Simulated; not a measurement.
# Hg2F4, r2SCAN: a self-consistent calculation at fixed positions

Program: an electronic-structure code (development build), plane waves with its own PAW datasets. The cell is strained, with displaced atoms. It was generated, and needn't be a real material.

## Input

Lengths are in Å, energies in eV and positions fractional. Keys for the starting density, mixing and convergence are left out.

```yaml
crystal:
  lattice:
    - [-2.479553, 5.518753, 2.40264]
    - [2.776629, -0.030277, 2.760271]
    - [2.699699, 2.846123, 0.046653]
  atoms:
    - { symbol: Hg, position: [0.961831, 0.99316, 0.026499] }
    - { symbol: Hg, position: [0.571333, 0.588086, 0.857911] }
    - { symbol: F, position: [0.135161, 0.351206, 0.323651] }
    - { symbol: F, position: [0.602143, 0.831674, 0.377] }
    - { symbol: F, position: [0.400503, 0.125076, 0.696108] }
    - { symbol: F, position: [0.898368, 0.603024, 0.767721] }
kpoints:
  mp_grid: { grid: [3, 5, 6], shift: [0.5, 0.5, 0.5] }
magnetization:
  spin_polarized: false
scf:
  occupations: { method: fermi_dirac, width: 0.049 }
  lower_state_search: "off"
hamiltonian:
  pseudopotentials: { kind: paw }
  xc: r2scan
basis:
  ecutwfc: 500
```

## Result

- Free energy: -30885.0344 eV per cell, -5147.5057 eV per atom (its zero depends on the PAW datasets)
- Energy extrapolated to zero smearing: -30885.0344 eV per cell
- Valence electrons: 68
- k-points at the start of the run: 45
- Spin: not polarised

Electrons near each atom are the smooth valence density's integral over a sphere (radii in Å: Hg 1.40, F 0.96). The spheres may overlap, only waves up to 11 Å⁻¹ are summed, and the values aren't ionic charges.

| Atom | Electrons |
|---|---|
| Hg 1 | 18.47 |
| Hg 2 | 19.97 |
| F 3 | 6.68 |
| F 4 | 7.29 |
| F 5 | 6.70 |
| F 6 | 6.80 |

Long-wave Fourier components of the smooth valence density, as its integral over the cell times exp(-iG·r), in electrons:

| h k l | d, Å | Re | Im |
|---|---|---|---|
| 1 0 0 | 5.909 | 0.24 | 10.5 |
| 1 0 1 | 3.395 | 3.18 | -3.97 |
| 0 1 0 | 3.315 | 0.92 | 7.33 |
| 0 1 1 | 3.307 | -1.89 | -5.44 |
| 1 -1 0 | 3.235 | 25.5 | 4.04 |
| 1 1 1 | 3.188 | 30.4 | -0.60 |
| 0 0 1 | 3.103 | 13.0 | 9.82 |
| 2 0 0 | 2.954 | 22.7 | -4.09 |
| 2 0 1 | 2.807 | 3.90 | 11.1 |
| 1 -1 -1 | 2.656 | -0.16 | -5.00 |
| 1 1 0 | 2.638 | -3.18 | -7.83 |
| 2 -1 0 | 2.520 | 0.04 | 6.85 |
| 2 1 1 | 2.480 | 0.33 | 7.54 |
| 1 0 -1 | 2.369 | 11.3 | 14.6 |

This state isn't known to be the ground state.
